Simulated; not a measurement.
# Ge4Ca8, PBEsol: a self-consistent calculation at fixed positions

Program: an electronic-structure code (development build), plane waves with its own PAW datasets. The cell is a slab in vacuum. It was generated, and needn't be a real material.

## Input

Lengths are in Å, energies in eV and positions fractional. Keys for the starting density, mixing and convergence are left out.

```yaml
crystal:
  lattice:
    - [5.379394, 0.0, 0.0]
    - [2.647313, -4.733396, 0.0]
    - [0.0, 0.0, 29.2288132]
  atoms:
    - { symbol: Ge, position: [0.312515, 0.326228, 0.29080893] }
    - { symbol: Ge, position: [0.320455, 0.371477, 0.53681684] }
    - { symbol: Ge, position: [0.631993, 0.646731, 0.4130512] }
    - { symbol: Ge, position: [0.629552, 0.676682, 0.65455092] }
    - { symbol: Ca, position: [0.989187, 0.004779, 0.47041509] }
    - { symbol: Ca, position: [0.972936, 0.013733, 0.70919107] }
    - { symbol: Ca, position: [0.992554, 0.993192, 0.35936605] }
    - { symbol: Ca, position: [0.985229, 0.052412, 0.58343858] }
    - { symbol: Ca, position: [0.302621, 0.400778, 0.41032084] }
    - { symbol: Ca, position: [0.326888, 0.387017, 0.65109109] }
    - { symbol: Ca, position: [0.628331, 0.655402, 0.2963977] }
    - { symbol: Ca, position: [0.641701, 0.666414, 0.54168274] }
kpoints:
  mp_grid: { grid: [4, 4, 1], shift: [0.5, 0.0, 0.0] }
magnetization:
  spin_polarized: false
scf:
  occupations: { method: fermi_dirac }
  lower_state_search: "off"
hamiltonian:
  pseudopotentials: { kind: paw }
  xc: pbesol
efield:
  axis: 3
  dipole_correction: true
  amplitude: 0.236
basis:
  ecutwfc: 420
```

## Result

- Free energy: -31366.1623 eV per cell, -2613.8469 eV per atom (its zero depends on the PAW datasets)
- Energy extrapolated to zero smearing: -31366.0038 eV per cell
- Valence electrons: 136
- k-points at the start of the run: 8
- Spin: not polarised

Electrons near each atom are the smooth valence density's integral over a sphere (radii in Å: Ge 1.40, Ca 1.40). The spheres may overlap, only waves up to 11 Å⁻¹ are summed, and the values aren't ionic charges.

| Atom | Electrons |
|---|---|
| Ge 1 | 12.67 |
| Ge 2 | 12.77 |
| Ge 3 | 12.79 |
| Ge 4 | 12.75 |
| Ca 5 | 8.39 |
| Ca 6 | 8.30 |
| Ca 7 | 8.39 |
| Ca 8 | 8.41 |
| Ca 9 | 8.51 |
| Ca 10 | 8.45 |
| Ca 11 | 8.37 |
| Ca 12 | 8.45 |

Long-wave Fourier components of the smooth valence density, as its integral over the cell times exp(-iG·r), in electrons:

| h k l | d, Å | Re | Im |
|---|---|---|---|
| 0 0 1 | 29.229 | -90.6 | -5.22 |
| 0 0 2 | 14.614 | 6.54 | -0.12 |
| 0 0 3 | 9.743 | 30.4 | 7.34 |
| 0 0 4 | 7.307 | -8.84 | -3.07 |
| 0 0 5 | 5.846 | -13.5 | -5.73 |
| 0 0 6 | 4.872 | 0.92 | -0.97 |
| 0 1 0 | 4.733 | -16.8 | 1.42 |
| 1 0 0 | 4.695 | -12.2 | -4.11 |
| 0 1 1 | 4.673 | 7.49 | 5.43 |
| 0 1 -1 | 4.673 | 16.2 | -10.1 |
| 1 1 0 | 4.659 | 3.22 | -2.56 |
| 1 0 1 | 4.636 | 0.68 | 8.14 |
| 1 0 -1 | 4.636 | 14.2 | -4.32 |
| 1 1 1 | 4.601 | -0.96 | 10.5 |

This state isn't known to be the ground state.
